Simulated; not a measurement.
# ScSi, a composed functional: a self-consistent calculation at fixed positions

Program: an electronic-structure code (development build), plane waves with its own PAW datasets. The cell is a known structure type with other elements put in, at an estimated volume. It was generated, and needn't be a real material.

## Input

Lengths are in Å, energies in eV and positions fractional. Keys for the starting density, mixing and convergence are left out.

```yaml
crystal:
  lattice:
    - [0.0, 2.639607, 2.639607]
    - [2.639607, 0.0, 2.639607]
    - [2.639607, 2.639607, 0.0]
  atoms:
    - { symbol: Sc, position: [0.0, 0.0, 0.0] }
    - { symbol: Si, position: [0.5, 0.5, 0.5] }
kpoints:
  mp_grid: { grid: [6, 6, 6], shift: [0.0, 0.0, 0.0] }
magnetization:
  spin_polarized: false
scf:
  occupations: { method: fermi_dirac, width: 0.0306 }
  lower_state_search: "off"
hamiltonian:
  pseudopotentials: { kind: paw }
  xc: { exchange: rpbe, correlation: pbe }
basis:
  ecutwfc: 420
```

## Result

- Free energy: -2779.6284 eV per cell, -1389.8142 eV per atom (its zero depends on the PAW datasets)
- Energy extrapolated to zero smearing: -2779.6268 eV per cell
- Valence electrons: 15
- k-points at the start of the run: 16
- Spin: not polarised

Electrons near each atom are the smooth valence density's integral over a sphere (radii in Å: Sc 1.40, Si 1.40). The spheres may overlap, only waves up to 11 Å⁻¹ are summed, and the values aren't ionic charges.

| Atom | Electrons |
|---|---|
| Sc 1 | 9.76 |
| Si 2 | 3.44 |

Long-wave Fourier components of the smooth valence density, as its integral over the cell times exp(-iG·r), in electrons:

| h k l | d, Å | Re | Im |
|---|---|---|---|
| 0 0 1 | 3.048 | 5.28 | 0.00 |
| 0 1 0 | 3.048 | 5.28 | 0.00 |
| 1 0 0 | 3.048 | 5.28 | 0.00 |
| 1 1 1 | 3.048 | 5.28 | 0.00 |
| 0 1 1 | 2.640 | 6.28 | 0.00 |
| 1 0 1 | 2.640 | 6.28 | 0.00 |
| 1 1 0 | 2.640 | 6.28 | 0.00 |
| 0 1 -1 | 1.867 | 3.63 | 0.00 |
| 1 0 -1 | 1.867 | 3.63 | 0.00 |
| 1 1 2 | 1.867 | 3.63 | 0.00 |
| 1 -1 0 | 1.867 | 3.63 | 0.00 |
| 1 2 1 | 1.867 | 3.63 | 0.00 |
| 2 1 1 | 1.867 | 3.63 | 0.00 |
| 1 1 -1 | 1.592 | 2.97 | 0.00 |

This state isn't known to be the ground state.
